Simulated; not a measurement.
# Rb2Au2Te2, PBE: a self-consistent calculation at fixed positions

Program: an electronic-structure code (development build), plane waves with its own PAW datasets. The cell is a known structure type with other elements put in, at an estimated volume. It was generated, and needn't be a real material.

## Input

Lengths are in Å, energies in eV and positions fractional. Keys for the starting density, mixing and convergence are left out.

```yaml
crystal:
  lattice:
    - [6.148439, 0.0, 0.0]
    - [0.0, 5.273344, 0.0]
    - [0.0, 0.0, 7.09976]
  atoms:
    - { symbol: Rb, position: [0.25, 0.5, 0.7107] }
    - { symbol: Rb, position: [0.75, 0.5, 0.2893] }
    - { symbol: Au, position: [0.0, 0.0, 0.0] }
    - { symbol: Au, position: [0.5, 0.0, 0.0] }
    - { symbol: Te, position: [0.25, 0.0, 0.2907] }
    - { symbol: Te, position: [0.75, 0.0, 0.7093] }
kpoints:
  mp_grid: { grid: [3, 4, 3], shift: [0.5, 0.0, 0.5] }
magnetization:
  spin_polarized: false
scf:
  occupations: { method: fermi_dirac }
  lower_state_search: "off"
hamiltonian:
  pseudopotentials: { kind: paw }
  xc: pbe
basis:
  ecutwfc: 420
```

## Result

- Free energy: -46797.3421 eV per cell, -7799.5570 eV per atom (its zero depends on the PAW datasets)
- Energy extrapolated to zero smearing: -46797.3420 eV per cell
- Valence electrons: 88
- k-points at the start of the run: 12
- Spin: not polarised

Electrons near each atom are the smooth valence density's integral over a sphere (radii in Å: Rb 1.40, Au 1.40, Te 1.40). The spheres may overlap, only waves up to 11 Å⁻¹ are summed, and the values aren't ionic charges.

| Atom | Electrons |
|---|---|
| Rb 1 | 7.44 |
| Rb 2 | 7.44 |
| Au 3 | 17.91 |
| Au 4 | 17.91 |
| Te 5 | 14.22 |
| Te 6 | 14.22 |

Long-wave Fourier components of the smooth valence density, as its integral over the cell times exp(-iG·r), in electrons:

| h k l | d, Å | Re | Im |
|---|---|---|---|
| 0 0 1 | 7.100 | 23.7 | 0.00 |
| 0 1 0 | 5.273 | 45.4 | 0.00 |
| 1 0 1 | 4.648 | -12.4 | 0.00 |
| 1 0 -1 | 4.648 | 12.4 | 0.00 |
| 0 1 1 | 4.233 | 26.3 | 0.00 |
| 0 1 -1 | 4.233 | 26.3 | 0.00 |
| 0 0 2 | 3.550 | -1.05 | 0.00 |
| 1 1 1 | 3.487 | -29.9 | 0.00 |
| 1 1 -1 | 3.487 | 29.9 | 0.00 |
| 1 -1 1 | 3.487 | -29.9 | 0.00 |
| 1 -1 -1 | 3.487 | 29.9 | 0.00 |
| 1 0 2 | 3.074 | 5.46 | 0.00 |
| 1 0 -2 | 3.074 | -5.46 | 0.00 |
| 2 0 0 | 3.074 | -3.92 | 0.00 |

This state isn't known to be the ground state.
